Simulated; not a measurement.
# Ge4Ca2Be4, a composed functional: a self-consistent calculation at fixed positions

Program: an electronic-structure code (development build), plane waves with its own PAW datasets. The cell is strained, with displaced atoms. It was generated, and needn't be a real material.

## Input

Lengths are in Å, energies in eV and positions fractional. Keys for the starting density, mixing and convergence are left out.

```yaml
crystal:
  lattice:
    - [3.830806, 0.118696, -0.006873]
    - [0.118696, 4.046249, 0.046622]
    - [-0.016961, 0.115048, 10.327564]
  atoms:
    - { symbol: Ge, position: [0.182743, 0.24483, 0.356865] }
    - { symbol: Ge, position: [0.743644, 0.799484, 0.604016] }
    - { symbol: Ca, position: [0.274274, 0.300521, 0.738635] }
    - { symbol: Ca, position: [0.752951, 0.758265, 0.251619] }
    - { symbol: Be, position: [0.252553, 0.257028, 0.09609] }
    - { symbol: Be, position: [0.780589, 0.745815, 0.898573] }
    - { symbol: Ge, position: [0.774797, 0.274422, 0.978512] }
    - { symbol: Ge, position: [0.167635, 0.705292, 0.965049] }
    - { symbol: Be, position: [0.772049, 0.207143, 0.496755] }
    - { symbol: Be, position: [0.259261, 0.713379, 0.491902] }
kpoints:
  mp_grid: { grid: [5, 5, 2], shift: [0.5, 0.0, 0.0] }
magnetization:
  spin_polarized: false
scf:
  occupations: { method: gaussian, width: 0.0318 }
  lower_state_search: "off"
hamiltonian:
  pseudopotentials: { kind: paw }
  xc: { exchange: { slater: 0.52, rpbe: 0.48 }, correlation: lda }
basis:
  ecutwfc: 420
```

## Result

- Free energy: -21072.7011 eV per cell, -2107.2701 eV per atom (its zero depends on the PAW datasets)
- Energy extrapolated to zero smearing: -21072.7000 eV per cell
- Valence electrons: 84
- k-points at the start of the run: 26
- Spin: not polarised

Electrons near each atom are the smooth valence density's integral over a sphere (radii in Å: Ge 1.40, Ca 1.40, Be 1.31). The spheres may overlap, only waves up to 11 Å⁻¹ are summed, and the values aren't ionic charges.

| Atom | Electrons |
|---|---|
| Ge 1 | 13.19 |
| Ge 2 | 13.33 |
| Ca 3 | 8.51 |
| Ca 4 | 8.50 |
| Be 5 | 2.00 |
| Be 6 | 3.46 |
| Ge 7 | 13.46 |
| Ge 8 | 13.66 |
| Be 9 | 2.21 |
| Be 10 | 1.95 |

Long-wave Fourier components of the smooth valence density, as its integral over the cell times exp(-iG·r), in electrons:

| h k l | d, Å | Re | Im |
|---|---|---|---|
| 0 0 1 | 10.325 | 5.94 | 2.29 |
| 0 0 2 | 5.163 | 11.0 | 7.79 |
| 0 1 0 | 4.040 | -2.86 | -0.41 |
| 1 0 0 | 3.826 | 10.6 | 2.41 |
| 0 1 1 | 3.792 | -11.4 | -3.10 |
| 0 1 -1 | 3.733 | -3.47 | 0.01 |
| 1 0 -1 | 3.593 | 6.44 | 2.67 |
| 1 0 1 | 3.582 | 2.69 | -3.97 |
| 0 0 3 | 3.442 | 30.9 | 15.8 |
| 0 1 2 | 3.217 | 13.6 | -0.42 |
| 0 1 -2 | 3.147 | -16.9 | 7.55 |
| 1 0 -2 | 3.080 | -11.5 | -1.03 |
| 1 0 2 | 3.067 | 23.0 | 13.2 |
| 1 1 0 | 2.865 | -12.2 | 5.53 |

This state isn't known to be the ground state.
